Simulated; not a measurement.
# Ir4Sr2, PBE: a self-consistent calculation at fixed positions

Program: an electronic-structure code (development build), plane waves with its own PAW datasets. The cell is a known structure type with other elements put in, then strained and with its atoms displaced. It was generated, and needn't be a real material.

## Input

Lengths are in Å, energies in eV and positions fractional. Keys for the starting density, mixing and convergence are left out.

```yaml
crystal:
  lattice:
    - [0.039249, 3.896491, 3.969517]
    - [4.037671, -0.009526, 4.018292]
    - [4.008938, 3.916534, 0.019206]
  atoms:
    - { symbol: Ir, position: [0.693452, 0.57469, 0.626102] }
    - { symbol: Ir, position: [0.16066, 0.603904, 0.588054] }
    - { symbol: Ir, position: [0.617496, 0.618353, 0.150979] }
    - { symbol: Ir, position: [0.685393, 0.07003, 0.626406] }
    - { symbol: Sr, position: [0.014928, 0.993941, 0.998785] }
    - { symbol: Sr, position: [0.256177, 0.26122, 0.277008] }
kpoints:
  mp_grid: { grid: [4, 4, 4], shift: [0.0, 0.0, 0.5] }
magnetization:
  spin_polarized: false
scf:
  occupations: { method: fermi_dirac }
  lower_state_search: "off"
hamiltonian:
  pseudopotentials: { kind: paw }
  xc: pbe
basis:
  ecutwfc: 420
```

## Result

- Free energy: -54830.6193 eV per cell, -9138.4365 eV per atom (its zero depends on the PAW datasets)
- Energy extrapolated to zero smearing: -54830.5291 eV per cell
- Valence electrons: 88
- k-points at the start of the run: 32
- Spin: not polarised

Electrons near each atom are the smooth valence density's integral over a sphere (radii in Å: Ir 1.40, Sr 1.40). The spheres may overlap, only waves up to 11 Å⁻¹ are summed, and the values aren't ionic charges.

| Atom | Electrons |
|---|---|
| Ir 1 | 15.89 |
| Ir 2 | 15.96 |
| Ir 3 | 15.88 |
| Ir 4 | 15.84 |
| Sr 5 | 8.17 |
| Sr 6 | 8.20 |

Long-wave Fourier components of the smooth valence density, as its integral over the cell times exp(-iG·r), in electrons:

| h k l | d, Å | Re | Im |
|---|---|---|---|
| 0 1 0 | 4.612 | -13.9 | 10.9 |
| 1 1 1 | 4.597 | -8.72 | -14.0 |
| 0 0 1 | 4.569 | -16.6 | 8.51 |
| 1 0 0 | 4.538 | -6.13 | 15.0 |
| 0 1 1 | 4.003 | 5.82 | 2.39 |
| 1 1 0 | 3.984 | 1.27 | 0.40 |
| 1 0 1 | 3.911 | -8.46 | 2.71 |
| 1 2 1 | 2.848 | 8.45 | -3.96 |
| 0 1 -1 | 2.801 | 8.54 | -2.62 |
| 1 1 2 | 2.801 | 7.54 | 4.27 |
| 1 0 -1 | 2.800 | 7.94 | -4.88 |
| 1 -1 0 | 2.794 | 8.71 | 2.79 |
| 2 1 1 | 2.780 | 8.52 | -0.27 |
| 1 2 2 | 2.419 | 11.8 | -15.3 |

This state isn't known to be the ground state.
